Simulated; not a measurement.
# F6TiPd, PBE: a self-consistent calculation at fixed positions

Program: an electronic-structure code (development build), plane waves with its own PAW datasets. The cell is a known structure type with other elements put in, at an estimated volume. It was generated, and needn't be a real material.

## Input

Lengths are in Å, energies in eV and positions fractional. Keys for the starting density, mixing and convergence are left out.

```yaml
crystal:
  lattice:
    - [5.132424, 0.0, 0.0]
    - [-2.447092, 4.512614, 0.0]
    - [-0.125108, -2.981013, 4.791685]
  atoms:
    - { symbol: F, position: [0.5802, 0.4397, 0.7236] }
    - { symbol: F, position: [0.4198, 0.5603, 0.2764] }
    - { symbol: Ti, position: [0.5, 0.0, 0.5] }
    - { symbol: F, position: [0.2685, 0.8775, 0.7277] }
    - { symbol: F, position: [0.7315, 0.1225, 0.2723] }
    - { symbol: F, position: [0.8632, 0.1258, 0.7329] }
    - { symbol: F, position: [0.1368, 0.8742, 0.2671] }
    - { symbol: Pd, position: [0.0, 0.0, 0.0] }
kpoints:
  mp_grid: { grid: [4, 5, 4], shift: [0.5, 0.0, 0.5] }
magnetization:
  spin_polarized: false
scf:
  occupations: { method: fermi_dirac }
  lower_state_search: "off"
hamiltonian:
  pseudopotentials: { kind: paw }
  xc: pbe
basis:
  ecutwfc: 420
```

## Result

- Free energy: -14325.7923 eV per cell, -1790.7240 eV per atom (its zero depends on the PAW datasets)
- Energy extrapolated to zero smearing: -14325.6964 eV per cell
- Valence electrons: 72
- k-points at the start of the run: 40
- Spin: not polarised

Electrons near each atom are the smooth valence density's integral over a sphere (radii in Å: F 0.96, Ti 1.40, Pd 1.40). The spheres may overlap, only waves up to 11 Å⁻¹ are summed, and the values aren't ionic charges.

| Atom | Electrons |
|---|---|
| F 1 | 6.71 |
| F 2 | 6.71 |
| Ti 3 | 12.43 |
| F 4 | 6.70 |
| F 5 | 6.70 |
| F 6 | 6.71 |
| F 7 | 6.71 |
| Pd 8 | 16.89 |

Long-wave Fourier components of the smooth valence density, as its integral over the cell times exp(-iG·r), in electrons:

| h k l | d, Å | Re | Im |
|---|---|---|---|
| 0 0 1 | 4.792 | 0.19 | 0.00 |
| 0 1 -1 | 4.298 | 0.25 | 0.00 |
| 1 0 0 | 4.298 | 1.03 | 0.00 |
| 1 -1 0 | 4.229 | 2.57 | 0.00 |
| 0 1 0 | 3.832 | 27.5 | 0.00 |
| 1 0 -1 | 3.831 | 25.6 | 0.00 |
| 1 -1 1 | 3.741 | 26.2 | 0.00 |
| 0 1 -2 | 2.803 | 13.3 | 0.00 |
| 1 0 1 | 2.803 | 16.0 | 0.00 |
| 1 -1 -1 | 2.801 | 13.5 | 0.00 |
| 1 1 -1 | 2.626 | 4.66 | 0.00 |
| 1 -2 1 | 2.566 | 2.54 | 0.00 |
| 2 -1 0 | 2.565 | 1.24 | 0.00 |
| 0 1 1 | 2.431 | 7.04 | 0.00 |

This state isn't known to be the ground state.
